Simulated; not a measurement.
# Sn, PBE: a self-consistent calculation at fixed positions

Program: an electronic-structure code (development build), plane waves with its own PAW datasets. The system is an isolated atom, molecule or cluster in a periodic box.

## Input

Lengths are in Å, energies in eV and positions fractional. Keys for the starting density, mixing and convergence are left out.

```yaml
crystal:
  lattice:
    - [9.453606, 0.0, 0.0]
    - [0.0, 5.300204, 0.0]
    - [0.0, 0.0, 8.088214]
  atoms:
    - { symbol: Sn, position: [0.686001, 0.563339, 0.184196] }
kpoints:
  mp_grid: { grid: [1, 1, 1], shift: [0.0, 0.0, 0.0] }
magnetization:
  spin_polarized: false
scf:
  occupations: { method: fermi_dirac }
  lower_state_search: "off"
hamiltonian:
  pseudopotentials: { kind: paw }
  xc: pbe
basis:
  ecutwfc: 420
```

## Result

- Free energy: -6020.8290 eV per cell, -6020.8290 eV per atom (its zero depends on the PAW datasets)
- Energy extrapolated to zero smearing: -6020.6811 eV per cell
- Valence electrons: 14
- k-points at the start of the run: 1
- Spin: not polarised

Electrons near each atom are the smooth valence density's integral over a sphere (radii in Å: Sn 1.40). The spheres may overlap, only waves up to 11 Å⁻¹ are summed, and the values aren't ionic charges.

| Atom | Electrons |
|---|---|
| Sn 1 | 11.93 |

Long-wave Fourier components of the smooth valence density, as its integral over the cell times exp(-iG·r), in electrons:

| h k l | d, Å | Re | Im |
|---|---|---|---|
| 1 0 0 | 9.454 | -5.06 | 11.9 |
| 0 0 1 | 8.088 | 5.07 | -11.5 |
| 1 0 1 | 6.146 | 8.06 | 8.56 |
| 1 0 -1 | 6.146 | -11.8 | 0.13 |
| 0 1 0 | 5.300 | -10.6 | 4.46 |
| 2 0 0 | 4.727 | -7.35 | -7.63 |
| 1 1 0 | 4.623 | 0.04 | -10.8 |
| 1 -1 0 | 4.623 | 7.77 | -7.55 |
| 0 1 1 | 4.433 | -0.16 | 10.6 |
| 0 1 -1 | 4.433 | -7.70 | -7.31 |
| 2 0 1 | 4.081 | -9.22 | 3.40 |
| 2 0 -1 | 4.081 | 3.74 | -9.09 |
| 0 0 2 | 4.044 | -6.63 | -7.21 |
| 1 1 1 | 4.014 | -9.17 | -4.07 |

This state isn't known to be the ground state.
